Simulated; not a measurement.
# O4Pt2, PBE: a self-consistent calculation at fixed positions

Program: an electronic-structure code (development build), plane waves with its own PAW datasets. The cell matches entry 1537411 of the Crystallography Open Database, at 1.008 times its volume per atom.

## Input

Lengths are in Å, energies in eV and positions fractional. Keys for the starting density, mixing and convergence are left out.

```yaml
crystal:
  lattice:
    - [3.108662, 0.0, 0.0]
    - [-1.554331, 2.692181, 0.0]
    - [0.0, 0.0, 8.343247]
  atoms:
    - { symbol: O, position: [0.3333, 0.6667, 0.375] }
    - { symbol: O, position: [0.6666, 0.3333, 0.875] }
    - { symbol: O, position: [0.0, 0.0, 0.625] }
    - { symbol: O, position: [0.0, 0.0, 0.125] }
    - { symbol: Pt, position: [0.3333, 0.6667, 0.0] }
    - { symbol: Pt, position: [0.6666, 0.3333, 0.5] }
kpoints:
  mp_grid: { grid: [7, 7, 2], shift: [0.0, 0.0, 0.5] }
magnetization:
  spin_polarized: false
scf:
  occupations: { method: fermi_dirac }
  lower_state_search: "off"
hamiltonian:
  pseudopotentials: { kind: paw }
  xc: pbe
basis:
  ecutwfc: 420
```

## Result

- Free energy: -27308.3501 eV per cell, -4551.3917 eV per atom (its zero depends on the PAW datasets)
- Energy extrapolated to zero smearing: -27308.3500 eV per cell
- Valence electrons: 60
- k-points at the start of the run: 28
- Spin: not polarised

Electrons near each atom are the smooth valence density's integral over a sphere (radii in Å: O 0.95, Pt 1.40). The spheres may overlap, only waves up to 11 Å⁻¹ are summed, and the values aren't ionic charges.

| Atom | Electrons |
|---|---|
| O 1 | 5.59 |
| O 2 | 5.59 |
| O 3 | 5.59 |
| O 4 | 5.59 |
| Pt 5 | 17.23 |
| Pt 6 | 17.23 |

Long-wave Fourier components of the smooth valence density, as the integral over the cell of the density times exp(-iG·r), in electrons:

| h k l | d, Å | Re | Im |
|---|---|---|---|
| 0 0 2 | 4.172 | 26.7 | 0.01 |
| 0 1 0 | 2.692 | -5.57 | 0.00 |
| 1 0 0 | 2.692 | -5.58 | 0.00 |
| 1 -1 0 | 2.692 | -5.58 | 0.00 |
| 0 1 1 | 2.562 | 4.79 | 11.0 |
| 0 1 -1 | 2.562 | -4.79 | 11.0 |
| 1 0 1 | 2.562 | -4.79 | -11.0 |
| 1 0 -1 | 2.562 | 4.80 | -11.0 |
| 1 -1 1 | 2.562 | 4.79 | 11.0 |
| 1 -1 -1 | 2.562 | -4.80 | 11.0 |
| 0 1 2 | 2.262 | -7.78 | -10.3 |
| 0 1 -2 | 2.262 | -7.78 | 10.3 |
| 1 0 2 | 2.262 | -7.78 | -10.3 |
| 1 0 -2 | 2.262 | -7.79 | 10.3 |

This state isn't known to be the ground state.
